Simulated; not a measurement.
# CrS2Li, PBE: a self-consistent calculation at fixed positions

Program: an electronic-structure code (development build), plane waves with its own PAW datasets. The cell is strained, with displaced atoms. It was generated, and needn't be a real material.

## Input

Lengths are in Å, energies in eV and positions fractional. Keys for the starting density, mixing and convergence are left out.

```yaml
crystal:
  lattice:
    - [1.657468, 2.916405, 0.007733]
    - [-1.666143, 2.921414, -0.004842]
    - [0.021904, 0.002908, 5.827433]
  atoms:
    - { symbol: Cr, position: [0.037769, 0.954748, 0.987289] }
    - { symbol: S, position: [0.308361, 0.359497, 0.216259] }
    - { symbol: S, position: [0.669362, 0.639052, 0.789601] }
    - { symbol: Li, position: [0.03459, 0.012387, 0.515762] }
kpoints:
  mp_grid: { grid: [6, 6, 3], shift: [0.0, 0.0, 0.0] }
magnetization:
  spin_polarized: false
scf:
  occupations: { method: fermi_dirac }
  lower_state_search: "off"
hamiltonian:
  pseudopotentials: { kind: paw }
  xc: pbe
basis:
  ecutwfc: 420
```

## Result

- Free energy: -5389.3086 eV per cell, -1347.3271 eV per atom (its zero depends on the PAW datasets)
- Energy extrapolated to zero smearing: -5389.2248 eV per cell
- Valence electrons: 29
- k-points at the start of the run: 56
- Spin: not polarised

Electrons near each atom are the smooth valence density's integral over a sphere (radii in Å: Cr 1.40, S 1.32, Li 1.40). The spheres may overlap, only waves up to 11 Å⁻¹ are summed, and the values aren't ionic charges.

| Atom | Electrons |
|---|---|
| Cr 1 | 14.06 |
| S 2 | 5.52 |
| S 3 | 5.68 |
| Li 4 | 2.93 |

Long-wave Fourier components of the smooth valence density, as the integral over the cell of the density times exp(-iG·r), in electrons:

| h k l | d, Å | Re | Im |
|---|---|---|---|
| 0 0 1 | 5.827 | 12.0 | 1.19 |
| 1 1 0 | 2.919 | 8.84 | -0.29 |
| 0 0 2 | 2.914 | 6.33 | 1.27 |
| 0 1 0 | 2.892 | 7.44 | 2.46 |
| 1 0 0 | 2.885 | 8.60 | -2.72 |
| 1 1 1 | 2.611 | 9.98 | 1.94 |
| 1 1 -1 | 2.609 | 2.90 | -0.33 |
| 0 1 -1 | 2.597 | 8.95 | 1.76 |
| 1 0 1 | 2.592 | 2.85 | -1.02 |
| 0 1 1 | 2.584 | 2.68 | 3.41 |
| 1 0 -1 | 2.578 | 9.33 | -2.18 |
| 1 1 2 | 2.063 | 9.41 | 0.74 |
| 1 1 -2 | 2.061 | 8.18 | -0.90 |
| 0 1 -2 | 2.059 | 9.85 | 1.08 |

This state isn't known to be the ground state. Spin polarisation was switched off, and a magnetic state may lie much lower.
